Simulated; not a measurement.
# Zn3Pr, HSE06: a self-consistent calculation at fixed positions

Program: an electronic-structure code (development build), plane waves with its own PAW datasets. The cell is a known structure type with other elements put in, at an estimated volume. It was generated, and needn't be a real material.

## Input

Lengths are in Å, energies in eV and positions fractional. Keys for the starting density, mixing and convergence are left out.

```yaml
crystal:
  lattice:
    - [0.0, 3.639645, 3.639645]
    - [3.639645, 0.0, 3.639645]
    - [3.639645, 3.639645, 0.0]
  atoms:
    - { symbol: Zn, position: [0.5, 0.5, 0.5] }
    - { symbol: Pr, position: [0.0, 0.0, 0.0] }
    - { symbol: Zn, position: [0.25, 0.25, 0.25] }
    - { symbol: Zn, position: [0.75, 0.75, 0.75] }
kpoints:
  mp_grid: { grid: [3, 3, 3], shift: [0, 0, 0] }
magnetization:
  spin_polarized: false
scf:
  occupations: { method: gaussian, width: 0.0509 }
hamiltonian:
  pseudopotentials: { kind: paw }
  xc: hse06
basis:
  ecutwfc: 420
```

## Result

The hybrid ran on the mesh above. Its free energy and density were then corrected to a 4×4×4 mesh, by adding the change that a PBE run showed between the two meshes.

- Free energy: -16893.3193 eV per cell, -4223.3298 eV per atom (its zero depends on the PAW datasets)
- Valence electrons: 49
- k-points at the start of the run: 4
- Spin: not polarised

Electrons near each atom are the smooth valence density's integral over a sphere (radii in Å: Zn 1.40, Pr 1.40). The spheres may overlap, only waves up to 11 Å⁻¹ are summed, and the values aren't ionic charges.

| Atom | Electrons |
|---|---|
| Zn 1 | 10.92 |
| Pr 2 | 10.37 |
| Zn 3 | 11.00 |
| Zn 4 | 11.00 |

Long-wave Fourier components of the smooth valence density, as the integral over the cell of the density times exp(-iG·r), in electrons:

| h k l | d, Å | Re | Im |
|---|---|---|---|
| 0 1 0 | 4.203 | -1.82 | 0.00 |
| 1 0 0 | 4.203 | -1.82 | 0.00 |
| 0 0 1 | 4.203 | -1.82 | 0.00 |
| 1 1 1 | 4.203 | -1.82 | 0.00 |
| 1 1 0 | 3.640 | -2.34 | 0.00 |
| 0 1 1 | 3.640 | -2.34 | 0.00 |
| 1 0 1 | 3.640 | -2.34 | 0.00 |
| 1 2 1 | 2.574 | 27.3 | 0.00 |
| 1 -1 0 | 2.574 | 27.3 | 0.00 |
| 2 1 1 | 2.574 | 27.3 | 0.00 |
| 0 1 -1 | 2.574 | 27.3 | 0.00 |
| 1 0 -1 | 2.574 | 27.3 | 0.00 |
| 1 1 2 | 2.574 | 27.3 | 0.00 |
| 0 2 1 | 2.195 | -3.73 | 0.00 |

This state isn't known to be the ground state. Spin polarisation was switched off, and a magnetic state may lie much lower.
